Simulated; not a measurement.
# AsC4NOH8, r2SCAN: a self-consistent calculation at fixed positions

Program: an electronic-structure code (development build), plane waves with its own PAW datasets. The system is an isolated atom, molecule or cluster in a periodic box.

## Input

Lengths are in Å, energies in eV and positions fractional. Keys for the starting density, mixing and convergence are left out.

```yaml
crystal:
  lattice:
    - [14.023862, 0.0, 0.0]
    - [0.0, 16.976111, 0.0]
    - [0.0, 0.0, 15.514733]
  atoms:
    - { symbol: As, position: [0.600646094, 0.323350891, 0.646191747] }
    - { symbol: C, position: [0.598341613, 0.366732133, 0.565489872] }
    - { symbol: "N", position: [0.597615494, 0.412323334, 0.483226509] }
    - { symbol: C, position: [0.499160764, 0.447185727, 0.475926641] }
    - { symbol: O, position: [0.498404855, 0.493060039, 0.401355435] }
    - { symbol: C, position: [0.538568761, 0.56999707, 0.413482851] }
    - { symbol: C, position: [0.470931654, 0.619544573, 0.470915712] }
    - { symbol: H, position: [0.608578542, 0.377805142, 0.427608916] }
    - { symbol: H, position: [0.486872743, 0.481398977, 0.527911576] }
    - { symbol: H, position: [0.454047295, 0.39763142, 0.467877249] }
    - { symbol: H, position: [0.549052165, 0.587311678, 0.353808253] }
    - { symbol: H, position: [0.60250982, 0.562262981, 0.448889958] }
    - { symbol: H, position: [0.486322337, 0.612277389, 0.5348112] }
    - { symbol: H, position: [0.391421458, 0.603629828, 0.450181927] }
    - { symbol: H, position: [0.479452097, 0.676649109, 0.447816235] }
kpoints:
  mp_grid: { grid: [1, 1, 1], shift: [0.0, 0.0, 0.0] }
magnetization:
  spin_polarized: false
scf:
  occupations: { method: cold, width: 0.1864 }
  lower_state_search: "off"
hamiltonian:
  pseudopotentials: { kind: paw }
  xc: r2scan
basis:
  ecutwfc: 500
```

## Result

- Free energy: -6946.9016 eV per cell, -463.1268 eV per atom (its zero depends on the PAW datasets)
- Energy extrapolated to zero smearing: -6946.9016 eV per cell
- Valence electrons: 50
- k-points at the start of the run: 1
- Spin: not polarised

Electrons near each atom are the smooth valence density's integral over a sphere (radii in Å: As 1.40, C 1.06, N 1.02, O 0.95, H 0.66). The spheres may overlap, only waves up to 11 Å⁻¹ are summed, and the values aren't ionic charges.

| Atom | Electrons |
|---|---|
| As 1 | 15.02 |
| C 2 | 4.76 |
| N 3 | 5.34 |
| C 4 | 4.99 |
| O 5 | 6.01 |
| C 6 | 4.89 |
| C 7 | 4.65 |
| H 8 | 0.89 |
| H 9 | 1.01 |
| H 10 | 0.94 |
| H 11 | 1.04 |
| H 12 | 0.94 |
| H 13 | 0.97 |
| H 14 | 0.77 |
| H 15 | 0.94 |

Long-wave Fourier components of the smooth valence density, as its integral over the cell times exp(-iG·r), in electrons:

| h k l | d, Å | Re | Im |
|---|---|---|---|
| 0 1 0 | 16.976 | -35.7 | -14.4 |
| 0 0 1 | 15.515 | -40.5 | 4.08 |
| 1 0 0 | 14.024 | -43.5 | 14.2 |
| 0 1 1 | 11.452 | 42.7 | 11.2 |
| 0 1 -1 | 11.452 | 17.4 | 7.15 |
| 1 1 0 | 10.812 | 43.0 | 2.44 |
| 1 -1 0 | 10.812 | 20.4 | -18.9 |
| 1 0 1 | 10.404 | 28.8 | -12.0 |
| 1 0 -1 | 10.404 | 42.2 | -8.30 |
| 1 1 1 | 8.870 | -42.4 | 3.33 |
| 1 1 -1 | 8.870 | -27.3 | -4.10 |
| 1 -1 1 | 8.870 | -5.87 | 3.62 |
| 1 -1 -1 | 8.870 | -31.7 | 22.3 |
| 0 2 0 | 8.488 | 6.79 | 13.4 |

This state isn't known to be the ground state.
